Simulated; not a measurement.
# I, PBE: a self-consistent calculation at fixed positions

Program: an electronic-structure code (development build), plane waves with its own PAW datasets. The system is an isolated atom, molecule or cluster in a periodic box.

## Input

Lengths are in Å, energies in eV and positions fractional. Keys for the starting density, mixing and convergence are left out.

```yaml
crystal:
  lattice:
    - [10.413231, 0.0, 0.0]
    - [0.0, 9.370217, 0.0]
    - [0.0, 0.0, 11.528921]
  atoms:
    - { symbol: I, position: [0.290836, 0.07488, 0.730128] }
kpoints:
  mp_grid: { grid: [1, 1, 1], shift: [0.0, 0.0, 0.0] }
magnetization:
  spin_polarized: false
scf:
  occupations: { method: fermi_dirac }
  lower_state_search: "off"
hamiltonian:
  pseudopotentials: { kind: paw }
  xc: pbe
basis:
  ecutwfc: 420
```

## Result

- Free energy: -7511.6711 eV per cell, -7511.6711 eV per atom (its zero depends on the PAW datasets)
- Energy extrapolated to zero smearing: -7511.5359 eV per cell
- Valence electrons: 17
- k-points at the start of the run: 1
- Spin: not polarised

Electrons near each atom are the smooth valence density's integral over a sphere (radii in Å: I 1.40). The spheres may overlap, only waves up to 11 Å⁻¹ are summed, and the values aren't ionic charges.

| Atom | Electrons |
|---|---|
| I 1 | 14.88 |

Long-wave Fourier components of the smooth valence density, as its integral over the cell times exp(-iG·r), in electrons:

| h k l | d, Å | Re | Im |
|---|---|---|---|
| 0 0 1 | 11.529 | -2.03 | 16.1 |
| 1 0 0 | 10.413 | -4.09 | -15.6 |
| 0 1 0 | 9.370 | 14.2 | -7.22 |
| 1 0 1 | 7.728 | 15.3 | -2.03 |
| 1 0 -1 | 7.728 | -14.4 | 5.76 |
| 0 1 1 | 7.271 | 5.18 | 14.4 |
| 0 1 -1 | 7.271 | -8.57 | -12.7 |
| 1 1 0 | 6.965 | -10.1 | -11.3 |
| 1 -1 0 | 6.965 | 3.22 | -14.8 |
| 1 1 1 | 5.962 | 12.0 | -8.24 |
| 1 1 -1 | 5.962 | -9.58 | 11.0 |
| 1 -1 1 | 5.962 | 13.7 | 4.84 |
| 1 -1 -1 | 5.962 | -14.5 | -1.29 |
| 0 0 2 | 5.764 | -14.0 | -3.56 |

This state isn't known to be the ground state.
